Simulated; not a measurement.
# BH3, a composed functional: a self-consistent calculation at fixed positions

Program: an electronic-structure code (development build), plane waves with its own PAW datasets. The system is an isolated atom, molecule or cluster in a periodic box.

## Input

Lengths are in Å, energies in eV and positions fractional. Keys for the starting density, mixing and convergence are left out.

```yaml
crystal:
  lattice:
    - [12.422818, 0.0, 0.0]
    - [0.0, 12.310838, 0.0]
    - [0.0, 0.0, 12.77785]
  atoms:
    - { symbol: B, position: [0.476367352, 0.490747363, 0.488416631] }
    - { symbol: H, position: [0.443094525, 0.55287506, 0.430783163] }
    - { symbol: H, position: [0.556905475, 0.44712494, 0.463897799] }
    - { symbol: H, position: [0.446773782, 0.467017399, 0.569216837] }
kpoints:
  mp_grid: { grid: [1, 1, 1], shift: [0, 0, 0] }
magnetization:
  spin_polarized: false
scf:
  occupations: { method: fixed }
hamiltonian:
  pseudopotentials: { kind: paw }
  xc: { preset: r2scan0, exx: 0.35 }
basis:
  ecutwfc: 500
```

## Result

- Free energy: -203.3517 eV per cell, -50.8379 eV per atom (its zero depends on the PAW datasets)
- Valence electrons: 6
- k-points at the start of the run: 1
- Spin: not polarised

Electrons near each atom are the smooth valence density's integral over a sphere (radii in Å: B 1.15, H 0.66). The spheres may overlap, only waves up to 11 Å⁻¹ are summed, and the values aren't ionic charges.

| Atom | Electrons |
|---|---|
| B 1 | 3.27 |
| H 2 | 0.84 |
| H 3 | 0.82 |
| H 4 | 0.85 |

Long-wave Fourier components of the smooth valence density, as its integral over the cell times exp(-iG·r), in electrons:

| h k l | d, Å | Re | Im |
|---|---|---|---|
| 0 0 1 | 12.778 | -5.58 | -0.43 |
| 1 0 0 | 12.423 | -5.57 | -0.73 |
| 0 1 0 | 12.311 | -5.66 | -0.37 |
| 1 0 1 | 8.907 | 5.25 | 1.05 |
| 1 0 -1 | 8.907 | 5.11 | 0.26 |
| 0 1 1 | 8.866 | 5.42 | 0.75 |
| 0 1 -1 | 8.866 | 5.10 | -0.03 |
| 1 1 0 | 8.744 | 5.43 | 1.05 |
| 1 -1 0 | 8.744 | 5.09 | 0.35 |
| 1 1 1 | 7.216 | -5.26 | -1.43 |
| 1 1 -1 | 7.216 | -4.85 | -0.51 |
| 1 -1 1 | 7.216 | -4.65 | -0.55 |
| 1 -1 -1 | 7.216 | -4.81 | -0.03 |
| 0 0 2 | 6.389 | 4.45 | 0.76 |

This state isn't known to be the ground state.
